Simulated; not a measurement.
# As2PtYb, r2SCAN: a self-consistent calculation at fixed positions

Program: an electronic-structure code (development build), plane waves with its own PAW datasets. The cell is a known structure type with other elements put in, then strained and with its atoms displaced. It was generated, and needn't be a real material.

## Input

Lengths are in Å, energies in eV and positions fractional. Keys for the starting density, mixing and convergence are left out.

```yaml
crystal:
  lattice:
    - [-0.023756, 3.291175, 3.345061]
    - [3.247484, 0.025005, 3.2963]
    - [3.28972, 3.28465, -0.017231]
  atoms:
    - { symbol: As, position: [0.256533, 0.269339, 0.234687] }
    - { symbol: As, position: [0.757212, 0.798364, 0.70572] }
    - { symbol: Pt, position: [0.430415, 0.54151, 0.523567] }
    - { symbol: Yb, position: [0.983851, 0.026588, 0.982733] }
kpoints:
  mp_grid: { grid: [5, 5, 5], shift: [0.0, 0.0, 0.0] }
magnetization:
  spin_polarized: false
scf:
  occupations: { method: fermi_dirac }
  lower_state_search: standard
hamiltonian:
  pseudopotentials: { kind: paw }
  xc: r2scan
basis:
  ecutwfc: 500
```

## Result

- Free energy: -36073.7068 eV per cell, -9018.4267 eV per atom (its zero depends on the PAW datasets)
- Energy extrapolated to zero smearing: -36073.6533 eV per cell
- Valence electrons: 72
- k-points at the start of the run: 63
- Spin: not polarised

Electrons near each atom are the smooth valence density's integral over a sphere (radii in Å: As 1.40, Pt 1.40, Yb 1.40). The spheres may overlap, only waves up to 11 Å⁻¹ are summed, and the values aren't ionic charges.

| Atom | Electrons |
|---|---|
| As 1 | 14.14 |
| As 2 | 14.17 |
| Pt 3 | 16.96 |
| Yb 4 | 22.25 |

Long-wave Fourier components of the smooth valence density, as its integral over the cell times exp(-iG·r), in electrons:

| h k l | d, Å | Re | Im |
|---|---|---|---|
| 1 0 0 | 3.834 | 6.71 | -3.63 |
| 0 0 1 | 3.825 | 3.50 | 3.53 |
| 1 1 1 | 3.798 | 5.45 | 0.45 |
| 0 1 0 | 3.760 | 7.73 | -0.15 |
| 1 1 0 | 3.329 | 8.42 | 6.41 |
| 0 1 1 | 3.280 | 6.76 | -5.17 |
| 1 0 1 | 3.275 | 7.19 | 3.93 |
| 1 0 -1 | 2.360 | 36.9 | 0.74 |
| 2 1 1 | 2.346 | 37.5 | 3.87 |
| 1 1 2 | 2.324 | 37.8 | 3.01 |
| 0 1 -1 | 2.324 | 36.2 | -10.9 |
| 1 2 1 | 2.313 | 37.1 | -8.09 |
| 1 -1 0 | 2.311 | 35.4 | 11.6 |
| 2 1 0 | 2.017 | 5.39 | -3.00 |

This state isn't known to be the ground state.
